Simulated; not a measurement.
# Pt4O8, PBE: a self-consistent calculation at fixed positions

Program: an electronic-structure code (development build), plane waves with its own PAW datasets. The cell is a known structure type with other elements put in, at an estimated volume. It was generated, and needn't be a real material.

## Input

Lengths are in Å, energies in eV and positions fractional. Keys for the starting density, mixing and convergence are left out.

```yaml
crystal:
  lattice:
    - [10.039041, 0.0, 0.0]
    - [0.0, 2.942898, 0.0]
    - [-1.097546, 0.0, 6.231571]
  atoms:
    - { symbol: Pt, position: [0.09766, 0.25, 0.38765] }
    - { symbol: Pt, position: [0.90234, 0.75, 0.61235] }
    - { symbol: Pt, position: [0.60739, 0.25, 0.64977] }
    - { symbol: Pt, position: [0.39261, 0.75, 0.35023] }
    - { symbol: O, position: [0.52073, 0.25, 0.36406] }
    - { symbol: O, position: [0.47927, 0.75, 0.63594] }
    - { symbol: O, position: [0.91175, 0.25, 0.78944] }
    - { symbol: O, position: [0.08825, 0.75, 0.21056] }
    - { symbol: O, position: [0.91334, 0.25, 0.41071] }
    - { symbol: O, position: [0.08666, 0.75, 0.58929] }
    - { symbol: O, position: [0.27787, 0.25, 0.44869] }
    - { symbol: O, position: [0.72213, 0.75, 0.55131] }
kpoints:
  mp_grid: { grid: [2, 6, 3], shift: [0.5, 0.5, 0.5] }
magnetization:
  spin_polarized: false
scf:
  occupations: { method: cold, width: 0.0223 }
  lower_state_search: "off"
hamiltonian:
  pseudopotentials: { kind: paw }
  xc: pbe
basis:
  ecutwfc: 420
```

## Result

- Free energy: -54608.6110 eV per cell, -4550.7176 eV per atom (its zero depends on the PAW datasets)
- Energy extrapolated to zero smearing: -54608.6104 eV per cell
- Valence electrons: 120
- k-points at the start of the run: 9
- Spin: not polarised

Electrons near each atom are the smooth valence density's integral over a sphere (radii in Å: Pt 1.40, O 0.95). The spheres may overlap, only waves up to 11 Å⁻¹ are summed, and the values aren't ionic charges.

| Atom | Electrons |
|---|---|
| Pt 1 | 18.73 |
| Pt 2 | 18.73 |
| Pt 3 | 17.71 |
| Pt 4 | 17.71 |
| O 5 | 5.83 |
| O 6 | 5.83 |
| O 7 | 5.82 |
| O 8 | 5.82 |
| O 9 | 5.87 |
| O 10 | 5.87 |
| O 11 | 5.86 |
| O 12 | 5.86 |

Long-wave Fourier components of the smooth valence density, as the integral over the cell of the density times exp(-iG·r), in electrons:

| h k l | d, Å | Re | Im |
|---|---|---|---|
| 1 0 0 | 9.887 | 7.64 | 0.00 |
| 0 0 1 | 6.232 | -66.7 | 0.00 |
| 1 0 -1 | 5.740 | 30.1 | 0.00 |
| 2 0 0 | 4.943 | 26.1 | 0.00 |
| 1 0 1 | 4.902 | -31.3 | 0.00 |
| 2 0 -1 | 4.248 | -10.4 | 0.00 |
| 2 0 1 | 3.582 | -9.80 | 0.00 |
| 3 0 0 | 3.296 | -1.44 | 0.00 |
| 3 0 -1 | 3.148 | 29.0 | 0.00 |
| 1 0 -2 | 3.131 | -18.5 | 0.00 |
| 0 0 2 | 3.116 | -1.53 | 0.00 |
| 2 0 -2 | 2.870 | 0.85 | 0.00 |
| 1 0 2 | 2.834 | 25.7 | 0.00 |
| 1 1 0 | 2.821 | 2.75 | 0.00 |

This state isn't known to be the ground state.
